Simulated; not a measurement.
# Nb2Au4S8K2, PBE: a self-consistent calculation at fixed positions

Program: an electronic-structure code (development build), plane waves with its own PAW datasets. The cell is a slab in vacuum. It was generated, and needn't be a real material.

## Input

Lengths are in Å, energies in eV and positions fractional. Keys for the starting density, mixing and convergence are left out.

```yaml
crystal:
  lattice:
    - [7.549932, 0.0, 0.0]
    - [0.006556, -9.685952, 0.0]
    - [0.0, 0.0, 16.07025]
  atoms:
    - { symbol: Nb, position: [0.746054, 0.239304, 0.054579] }
    - { symbol: Nb, position: [0.27313, 0.831244, 0.123006] }
    - { symbol: Au, position: [0.978012, 0.049512, 0.080191] }
    - { symbol: Au, position: [0.515637, 0.028626, 0.081736] }
    - { symbol: S, position: [0.750502, 0.091046, 0.160598] }
    - { symbol: S, position: [0.241248, 0.082488, 0.170395] }
    - { symbol: K, position: [0.757913, 0.745309, 0.233968] }
    - { symbol: K, position: [0.253422, 0.443728, 0.109323] }
    - { symbol: S, position: [0.742965, 0.480158, 0.096522] }
    - { symbol: S, position: [0.25321, 0.695126, 0.230753] }
    - { symbol: Au, position: [0.756394, 0.332205, 0.218819] }
    - { symbol: Au, position: [0.24902, 0.910902, 0.27676] }
    - { symbol: S, position: [0.015368, 0.353081, 0.29344] }
    - { symbol: S, position: [0.995718, 0.80094, 0.031277] }
    - { symbol: S, position: [0.490441, 0.390613, 0.297296] }
    - { symbol: S, position: [0.509765, 0.794426, 0.055545] }
kpoints:
  mp_grid: { grid: [3, 2, 1], shift: [0.5, 0.5, 0.0] }
magnetization:
  spin_polarized: false
scf:
  occupations: { method: fermi_dirac }
  lower_state_search: "off"
hamiltonian:
  pseudopotentials: { kind: paw }
  xc: pbe
basis:
  ecutwfc: 420
```

## Result

- Free energy: -71992.5016 eV per cell, -4499.5313 eV per atom (its zero depends on the PAW datasets)
- Energy extrapolated to zero smearing: -71992.3002 eV per cell
- Valence electrons: 168
- k-points at the start of the run: 3
- Spin: not polarised

Electrons near each atom are the smooth valence density's integral over a sphere (radii in Å: Nb 1.40, Au 1.40, S 1.32, K 1.40). The spheres may overlap, only waves up to 11 Å⁻¹ are summed, and the values aren't ionic charges.

| Atom | Electrons |
|---|---|
| Nb 1 | 11.48 |
| Nb 2 | 11.87 |
| Au 3 | 18.10 |
| Au 4 | 18.14 |
| S 5 | 5.87 |
| S 6 | 5.38 |
| K 7 | 7.77 |
| K 8 | 7.79 |
| S 9 | 5.29 |
| S 10 | 5.64 |
| Au 11 | 17.97 |
| Au 12 | 18.00 |
| S 13 | 5.11 |
| S 14 | 5.16 |
| S 15 | 5.03 |
| S 16 | 5.63 |

Long-wave Fourier components of the smooth valence density, as its integral over the cell times exp(-iG·r), in electrons:

| h k l | d, Å | Re | Im |
|---|---|---|---|
| 0 0 1 | 16.070 | 80.8 | -116 |
| 0 1 0 | 9.686 | 37.4 | -9.55 |
| 0 1 1 | 8.296 | 24.4 | -25.9 |
| 0 1 -1 | 8.296 | 35.8 | 11.3 |
| 0 0 2 | 8.035 | -19.9 | -74.7 |
| 1 0 0 | 7.550 | -0.98 | 3.70 |
| 1 0 1 | 6.833 | -3.38 | 12.8 |
| 1 0 -1 | 6.833 | 1.41 | 10.6 |
| 0 1 2 | 6.184 | 6.09 | -29.3 |
| 0 1 -2 | 6.184 | 24.0 | 23.0 |
| 1 1 0 | 5.957 | 38.7 | -23.2 |
| 1 -1 0 | 5.953 | -38.5 | -14.7 |
| 1 1 1 | 5.585 | -7.34 | -27.8 |
| 1 1 -1 | 5.585 | 39.2 | 28.5 |

This state isn't known to be the ground state.
